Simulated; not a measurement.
# Ge2Au2NiZn, r2SCAN: a self-consistent calculation at fixed positions

Program: an electronic-structure code (development build), plane waves with its own PAW datasets. The cell is a crystal's, with a point defect. It was generated, and needn't be a real material.

## Input

Lengths are in Å, energies in eV and positions fractional. Keys for the starting density, mixing and convergence are left out.

```yaml
crystal:
  lattice:
    - [2.046469, 3.498378, -0.011473]
    - [-1.988687, 3.465017, -0.006864]
    - [-0.008201, -0.018837, 6.875061]
  atoms:
    - { symbol: Ge, position: [0.174736, 0.382972, 0.225826] }
    - { symbol: Ge, position: [0.676699, 0.639067, 0.764304] }
    - { symbol: Au, position: [0.298355, 0.377735, 0.753299] }
    - { symbol: Au, position: [0.59087, 0.721049, 0.275735] }
    - { symbol: Ni, position: [0.024325, 0.98459, 0.984109] }
    - { symbol: Zn, position: [0.960421, 0.092991, 0.504439] }
kpoints:
  mp_grid: { grid: [5, 5, 3], shift: [0.0, 0.0, 0.5] }
magnetization:
  spin_polarized: false
scf:
  occupations: { method: fermi_dirac }
  lower_state_search: "off"
hamiltonian:
  pseudopotentials: { kind: paw }
  xc: r2scan
basis:
  ecutwfc: 500
```

## Result

- Free energy: -44100.0399 eV per cell, -7350.0066 eV per atom (its zero depends on the PAW datasets)
- Energy extrapolated to zero smearing: -44099.9906 eV per cell
- Valence electrons: 96
- k-points at the start of the run: 38
- Spin: not polarised

Electrons near each atom are the smooth valence density's integral over a sphere (radii in Å: Ge 1.40, Au 1.40, Ni 1.38, Zn 1.40). The spheres may overlap, only waves up to 11 Å⁻¹ are summed, and the values aren't ionic charges.

| Atom | Electrons |
|---|---|
| Ge 1 | 13.70 |
| Ge 2 | 13.61 |
| Au 3 | 18.36 |
| Au 4 | 18.37 |
| Ni 5 | 17.39 |
| Zn 6 | 11.23 |

Long-wave Fourier components of the smooth valence density, as its integral over the cell times exp(-iG·r), in electrons:

| h k l | d, Å | Re | Im |
|---|---|---|---|
| 0 0 1 | 6.875 | 6.53 | 2.30 |
| 1 0 0 | 3.516 | 8.26 | -5.41 |
| 1 1 0 | 3.481 | -1.78 | -10.1 |
| 0 1 0 | 3.466 | -4.27 | 1.18 |
| 0 0 2 | 3.438 | -22.3 | 5.81 |
| 1 0 -1 | 3.136 | 6.48 | -5.34 |
| 1 0 1 | 3.125 | 7.93 | -6.87 |
| 1 1 -1 | 3.112 | 13.8 | -2.13 |
| 1 1 1 | 3.099 | -4.60 | 9.69 |
| 0 1 -1 | 3.096 | -0.87 | 7.71 |
| 0 1 1 | 3.094 | 11.1 | -0.32 |
| 1 0 -2 | 2.464 | 33.9 | 6.33 |
| 1 1 -2 | 2.453 | 32.8 | -1.03 |
| 1 0 2 | 2.452 | 24.9 | 1.35 |

This state isn't known to be the ground state.
